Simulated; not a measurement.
# Be2Se4, r2SCAN: a self-consistent calculation at fixed positions

Program: an electronic-structure code (development build), plane waves with its own PAW datasets. The cell is a known structure type with other elements put in, then strained and with its atoms displaced. It was generated, and needn't be a real material.

## Input

Lengths are in Å, energies in eV and positions fractional. Keys for the starting density, mixing and convergence are left out.

```yaml
crystal:
  lattice:
    - [3.521111, -0.045804, 0.022211]
    - [-0.061384, 4.746307, -0.025864]
    - [0.035507, -0.030852, 5.629004]
  atoms:
    - { symbol: Be, position: [0.013473, 0.990684, 0.003185] }
    - { symbol: Be, position: [0.518868, 0.479757, 0.515515] }
    - { symbol: Se, position: [0.98933, 0.253296, 0.366524] }
    - { symbol: Se, position: [0.502556, 0.296889, 0.849627] }
    - { symbol: Se, position: [0.969206, 0.794002, 0.638793] }
    - { symbol: Se, position: [0.488152, 0.716497, 0.113112] }
kpoints:
  mp_grid: { grid: [5, 4, 3], shift: [0.0, 0.0, 0.0] }
magnetization:
  spin_polarized: false
scf:
  occupations: { method: fermi_dirac }
  lower_state_search: "off"
hamiltonian:
  pseudopotentials: { kind: paw }
  xc: r2scan
basis:
  ecutwfc: 500
```

## Result

- Free energy: -22099.7208 eV per cell, -3683.2868 eV per atom (its zero depends on the PAW datasets)
- Energy extrapolated to zero smearing: -22099.7057 eV per cell
- Valence electrons: 68
- k-points at the start of the run: 31
- Spin: not polarised

Electrons near each atom are the smooth valence density's integral over a sphere (radii in Å: Be 1.31, Se 1.40). The spheres may overlap, only waves up to 11 Å⁻¹ are summed, and the values aren't ionic charges.

| Atom | Electrons |
|---|---|
| Be 1 | 2.16 |
| Be 2 | 2.45 |
| Se 3 | 15.17 |
| Se 4 | 15.23 |
| Se 5 | 15.14 |
| Se 6 | 15.17 |

Long-wave Fourier components of the smooth valence density, as its integral over the cell times exp(-iG·r), in electrons:

| h k l | d, Å | Re | Im |
|---|---|---|---|
| 0 0 1 | 5.628 | 0.43 | 2.66 |
| 0 1 0 | 4.745 | -3.32 | -0.30 |
| 0 1 -1 | 3.647 | -3.41 | 1.53 |
| 0 1 1 | 3.609 | -5.01 | 4.36 |
| 1 0 0 | 3.520 | -0.20 | 2.43 |
| 1 0 1 | 3.001 | -29.3 | -4.15 |
| 1 0 -1 | 2.968 | -25.7 | -0.75 |
| 1 -1 0 | 2.863 | 9.13 | 1.20 |
| 0 0 2 | 2.814 | -3.71 | -0.44 |
| 1 1 0 | 2.793 | 8.33 | -0.12 |
| 1 -1 1 | 2.569 | 28.0 | 6.33 |
| 1 -1 -1 | 2.535 | -27.2 | -4.32 |
| 1 1 1 | 2.505 | -24.8 | -0.43 |
| 1 1 -1 | 2.498 | 30.6 | -2.28 |

This state isn't known to be the ground state.
